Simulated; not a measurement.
# Rh4Tb2, r2SCAN: a self-consistent calculation at fixed positions

Program: an electronic-structure code (development build), plane waves with its own PAW datasets. The cell matches entry 1537881 of the Crystallography Open Database, at 0.994 times its volume per atom.

## Input

Lengths are in Å, energies in eV and positions fractional. Keys for the starting density, mixing and convergence are left out.

```yaml
crystal:
  lattice:
    - [0.0, 3.737919, 3.737919]
    - [3.737919, 0.0, 3.737919]
    - [3.737919, 3.737919, 0.0]
  atoms:
    - { symbol: Rh, position: [0.625, 0.625, 0.625] }
    - { symbol: Rh, position: [0.125, 0.625, 0.625] }
    - { symbol: Rh, position: [0.625, 0.625, 0.125] }
    - { symbol: Rh, position: [0.625, 0.125, 0.625] }
    - { symbol: Tb, position: [0.0, 0.0, 0.0] }
    - { symbol: Tb, position: [0.25, 0.25, 0.25] }
kpoints:
  mp_grid: { grid: [4, 4, 4], shift: [0.0, 0.0, 0.0] }
magnetization:
  spin_polarized: false
scf:
  occupations: { method: fermi_dirac }
  lower_state_search: "off"
hamiltonian:
  pseudopotentials: { kind: paw }
  xc: r2scan
basis:
  ecutwfc: 500
```

## Result

- Free energy: -45566.9723 eV per cell, -7594.4954 eV per atom (its zero depends on the PAW datasets)
- Energy extrapolated to zero smearing: -45566.7934 eV per cell
- Valence electrons: 106
- k-points at the start of the run: 8
- Spin: not polarised

Electrons near each atom are the smooth valence density's integral over a sphere (radii in Å: Rh 1.40, Tb 1.40). The spheres may overlap, only waves up to 11 Å⁻¹ are summed, and the values aren't ionic charges.

| Atom | Electrons |
|---|---|
| Rh 1 | 16.47 |
| Rh 2 | 16.47 |
| Rh 3 | 16.47 |
| Rh 4 | 16.47 |
| Tb 5 | 16.93 |
| Tb 6 | 16.93 |

Long-wave Fourier components of the smooth valence density, as its integral over the cell times exp(-iG·r), in electrons:

| h k l | d, Å | Re | Im |
|---|---|---|---|
| 0 0 1 | 4.316 | -4.59 | 4.59 |
| 0 1 0 | 4.316 | -4.59 | 4.59 |
| 1 0 0 | 4.316 | -4.59 | 4.59 |
| 1 1 1 | 4.316 | -4.59 | -4.59 |
| 0 1 -1 | 2.643 | 20.7 | 0.00 |
| 1 0 -1 | 2.643 | 20.7 | 0.00 |
| 1 1 2 | 2.643 | 20.7 | 0.00 |
| 1 2 1 | 2.643 | 20.7 | 0.00 |
| 1 -1 0 | 2.643 | 20.7 | 0.00 |
| 2 1 1 | 2.643 | 20.7 | 0.00 |
| 0 1 2 | 2.254 | 20.1 | 20.1 |
| 0 2 1 | 2.254 | 20.1 | 20.1 |
| 1 0 2 | 2.254 | 20.1 | 20.1 |
| 1 1 -1 | 2.254 | 20.1 | -20.1 |

A later search on this cell and these settings reached a state 170 meV per atom lower, so the state above isn't the ground state.
